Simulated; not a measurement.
# F6AgIr, PBE with spin-orbit coupling: a self-consistent calculation at fixed positions

Program: an electronic-structure code (development build), plane waves with its own PAW datasets. The cell is a known structure type with other elements put in, at an estimated volume. It was generated, and needn't be a real material.

## Input

Lengths are in Å, energies in eV and positions fractional. Keys for the starting density, mixing and convergence are left out.

```yaml
crystal:
  lattice:
    - [4.975824, 0.0, 0.0]
    - [-2.418161, 4.402247, 0.0]
    - [0.065793, -2.625359, 4.701274]
  atoms:
    - { symbol: F, position: [0.2508, 0.8537, 0.7367] }
    - { symbol: F, position: [0.7492, 0.1463, 0.2633] }
    - { symbol: F, position: [0.5758, 0.4399, 0.7232] }
    - { symbol: F, position: [0.4242, 0.5601, 0.2768] }
    - { symbol: F, position: [0.8644, 0.1243, 0.7376] }
    - { symbol: F, position: [0.1356, 0.8757, 0.2624] }
    - { symbol: Ag, position: [0.0, 0.0, 0.0] }
    - { symbol: Ir, position: [0.5, 0.0, 0.5], spin: 1, spin_axis: [0.01222, -0.48753, 0.87302] }
kpoints:
  mp_grid: { grid: [4, 5, 4], shift: [0.5, 0.5, 0.0] }
magnetization:
  noncollinear: true
  spin_orbit: true
scf:
  occupations: { method: fermi_dirac }
hamiltonian:
  pseudopotentials: { kind: paw_fr }
  xc: pbe
basis:
  ecutwfc: 420
```

## Result

- Free energy: -24403.8237 eV per cell, -3050.4780 eV per atom (its zero depends on the PAW datasets)
- Energy extrapolated to zero smearing: -24403.7602 eV per cell
- Valence electrons: 78
- k-points at the start of the run: 40
- Spin: spinor wavefunctions
- Total spin moment of the cell: about (-0.1, -0.5, 0.6) μB

Electrons near each atom are the smooth valence density's integral over a sphere (radii in Å: F 0.96, Ag 1.40, Ir 1.40). The spheres may overlap, only waves up to 11 Å⁻¹ are summed, and the values aren't ionic charges. The spin moments are the program's own, under a smooth weight round each atom that overlaps its neighbours', so an atom can show some of a neighbour's spin and they needn't add up to the total.

| Atom | Electrons | Spin moment (x, y, z), μB |
|---|---|---|
| F 1 | 6.78 | 0.00, -0.03, 0.05 |
| F 2 | 6.78 | 0.00, -0.03, 0.05 |
| F 3 | 6.78 | 0.00, -0.06, 0.04 |
| F 4 | 6.78 | 0.00, -0.06, 0.04 |
| F 5 | 6.78 | -0.02, -0.04, 0.07 |
| F 6 | 6.78 | -0.02, -0.04, 0.07 |
| Ag 7 | 18.36 | -0.07, -0.09, 0.20 |
| Ir 8 | 17.13 | 0.01, -0.19, 0.20 |

Long-wave Fourier components of the smooth valence density, as its integral over the cell times exp(-iG·r), in electrons:

| h k l | d, Å | Re | Im |
|---|---|---|---|
| 0 0 1 | 4.701 | -1.54 | 0.00 |
| 1 0 0 | 4.224 | -0.21 | 0.00 |
| 1 -1 0 | 4.129 | 0.27 | 0.00 |
| 0 1 0 | 3.844 | 30.7 | 0.00 |
| 1 -1 1 | 3.652 | 29.1 | 0.00 |
| 1 0 -1 | 3.621 | 28.9 | 0.00 |
| 1 0 1 | 2.814 | 19.9 | 0.00 |
| 1 -1 -1 | 2.744 | 16.7 | 0.00 |
| 0 1 -2 | 2.666 | 16.9 | 0.00 |
| 1 1 -1 | 2.539 | 9.89 | 0.00 |
| 1 -2 1 | 2.508 | 2.75 | 0.00 |
| 2 -1 0 | 2.487 | 3.10 | 0.00 |
| 0 1 1 | 2.448 | 5.95 | 0.00 |
| 0 0 2 | 2.351 | -9.31 | 0.00 |

This state isn't known to be the ground state.
